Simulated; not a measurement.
# I8Hf4, LDA with spin-orbit coupling: a self-consistent calculation at fixed positions

Program: an electronic-structure code (development build), plane waves with its own PAW datasets. The cell is a known structure type with other elements put in, then strained and with its atoms displaced. It was generated, and needn't be a real material.

## Input

Lengths are in Å, energies in eV and positions fractional. Keys for the starting density, mixing and convergence are left out.

```yaml
crystal:
  lattice:
    - [6.971186, 0.000256, 0.028594]
    - [0.00014, 3.890407, -0.006994]
    - [-1.443284, -0.027843, 15.339389]
  atoms:
    - { symbol: I, position: [0.040371, 0.23015, 0.885752] }
    - { symbol: I, position: [0.948393, 0.770389, 0.107671] }
    - { symbol: I, position: [0.439596, 0.246497, 0.133188] }
    - { symbol: I, position: [0.562527, 0.753307, 0.852343] }
    - { symbol: Hf, position: [0.690706, 0.255291, 0.997897] }
    - { symbol: Hf, position: [0.31885, 0.757631, 0.009872] }
    - { symbol: Hf, position: [0.193451, 0.240439, 0.501159] }
    - { symbol: Hf, position: [0.805023, 0.774845, 0.496087] }
    - { symbol: I, position: [0.586995, 0.263777, 0.617956] }
    - { symbol: I, position: [0.385321, 0.720729, 0.391394] }
    - { symbol: I, position: [0.885741, 0.247164, 0.349202] }
    - { symbol: I, position: [0.119338, 0.718622, 0.647115] }
kpoints:
  mp_grid: { grid: [3, 5, 2], shift: [0.5, 0.0, 0.5] }
magnetization:
  noncollinear: true
  spin_orbit: true
scf:
  occupations: { method: fermi_dirac }
hamiltonian:
  pseudopotentials: { kind: paw_fr }
  xc: lda
basis:
  ecutwfc: 420
```

## Result

- Free energy: -120856.0458 eV per cell, -10071.3371 eV per atom (its zero depends on the PAW datasets)
- Energy extrapolated to zero smearing: -120855.9930 eV per cell
- Valence electrons: 240
- k-points at the start of the run: 15
- Spin: spinor wavefunctions, with every site's spin moment under 0.01 μB

Electrons near each atom are the smooth valence density's integral over a sphere (radii in Å: I 1.40, Hf 1.40). The spheres may overlap, only waves up to 11 Å⁻¹ are summed, and the values aren't ionic charges.

| Atom | Electrons |
|---|---|
| I 1 | 15.07 |
| I 2 | 15.11 |
| I 3 | 15.21 |
| I 4 | 15.09 |
| Hf 5 | 23.87 |
| Hf 6 | 23.91 |
| Hf 7 | 23.83 |
| Hf 8 | 23.74 |
| I 9 | 15.07 |
| I 10 | 15.12 |
| I 11 | 15.09 |
| I 12 | 15.09 |

Long-wave Fourier components of the smooth valence density, as its integral over the cell times exp(-iG·r), in electrons:

| h k l | d, Å | Re | Im |
|---|---|---|---|
| 0 0 1 | 15.345 | 1.67 | 0.34 |
| 0 0 2 | 7.673 | 91.0 | -2.27 |
| 1 0 0 | 6.943 | -3.10 | -0.63 |
| 1 0 -1 | 6.550 | -25.8 | 5.16 |
| 1 0 1 | 6.123 | -24.5 | 1.75 |
| 1 0 -2 | 5.394 | 6.64 | -5.37 |
| 0 0 3 | 5.115 | 2.73 | -8.90 |
| 1 0 2 | 4.933 | -10.0 | 2.58 |
| 1 0 -3 | 4.306 | -7.56 | -3.61 |
| 1 0 3 | 3.953 | -22.5 | 3.66 |
| 0 1 0 | 3.890 | 2.76 | -0.64 |
| 0 0 4 | 3.836 | -8.58 | -6.67 |
| 0 1 -1 | 3.774 | 7.10 | 0.73 |
| 0 1 1 | 3.768 | -2.20 | -2.20 |

This state isn't known to be the ground state.
